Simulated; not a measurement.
# Tb2Cl2O4H4, PBE: a self-consistent calculation at fixed positions

Program: an electronic-structure code (development build), plane waves with its own PAW datasets. The cell is strained, with displaced atoms. It was generated, and needn't be a real material.

## Input

Lengths are in Å, energies in eV and positions fractional. Keys for the starting density, mixing and convergence are left out.

```yaml
crystal:
  lattice:
    - [6.285117, -0.030723, 0.034402]
    - [-0.018523, 3.696933, -0.033058]
    - [-2.322996, -0.044151, 6.304348]
  atoms:
    - { symbol: Tb, position: [0.300811, 0.253986, 0.111461] }
    - { symbol: Tb, position: [0.706332, 0.740978, 0.891715] }
    - { symbol: Cl, position: [0.231564, 0.781769, 0.436894] }
    - { symbol: Cl, position: [0.746395, 0.258198, 0.534338] }
    - { symbol: O, position: [0.111817, 0.744171, 0.918573] }
    - { symbol: O, position: [0.896435, 0.285345, 0.094782] }
    - { symbol: H, position: [0.130419, 0.74824, 0.776807] }
    - { symbol: H, position: [0.871508, 0.259229, 0.23053] }
    - { symbol: O, position: [0.553583, 0.746352, 0.147496] }
    - { symbol: O, position: [0.422992, 0.248388, 0.852683] }
    - { symbol: H, position: [0.671005, 0.717236, 0.288233] }
    - { symbol: H, position: [0.313891, 0.236241, 0.701214] }
kpoints:
  mp_grid: { grid: [3, 5, 3], shift: [0.0, 0.5, 0.5] }
magnetization:
  spin_polarized: false
scf:
  occupations: { method: fermi_dirac }
  lower_state_search: "off"
hamiltonian:
  pseudopotentials: { kind: paw }
  xc: pbe
basis:
  ecutwfc: 420
```

## Result

- Free energy: -24381.9716 eV per cell, -2031.8310 eV per atom (its zero depends on the PAW datasets)
- Energy extrapolated to zero smearing: -24381.1713 eV per cell
- Valence electrons: 80
- k-points at the start of the run: 23
- Spin: not polarised

Electrons near each atom are the smooth valence density's integral over a sphere (radii in Å: Tb 1.40, Cl 1.28, O 0.95, H 0.66). The spheres may overlap, only waves up to 11 Å⁻¹ are summed, and the values aren't ionic charges.

| Atom | Electrons |
|---|---|
| Tb 1 | 16.87 |
| Tb 2 | 16.78 |
| Cl 3 | 6.21 |
| Cl 4 | 6.21 |
| O 5 | 5.84 |
| O 6 | 5.85 |
| H 7 | 0.97 |
| H 8 | 1.01 |
| O 9 | 5.87 |
| O 10 | 5.85 |
| H 11 | 1.00 |
| H 12 | 0.93 |

Long-wave Fourier components of the smooth valence density, as its integral over the cell times exp(-iG·r), in electrons:

| h k l | d, Å | Re | Im |
|---|---|---|---|
| 0 0 1 | 6.316 | 30.1 | -1.76 |
| 1 0 0 | 5.909 | -9.99 | -0.81 |
| 1 0 -1 | 5.311 | 6.90 | -0.90 |
| 1 0 1 | 3.728 | -15.5 | -0.56 |
| 0 1 0 | 3.696 | -1.90 | 0.02 |
| 1 0 -2 | 3.290 | 14.2 | 0.19 |
| 0 1 -1 | 3.215 | 8.22 | 0.56 |
| 0 1 1 | 3.166 | -12.8 | 0.99 |
| 0 0 2 | 3.158 | 10.5 | 0.68 |
| 1 -1 0 | 3.156 | 13.1 | -2.70 |
| 2 0 -1 | 3.114 | -10.5 | 2.60 |
| 1 1 0 | 3.112 | -14.0 | -1.38 |
| 1 1 -1 | 3.035 | -14.4 | 0.81 |
| 1 -1 -1 | 3.033 | 13.4 | -1.03 |

This state isn't known to be the ground state.
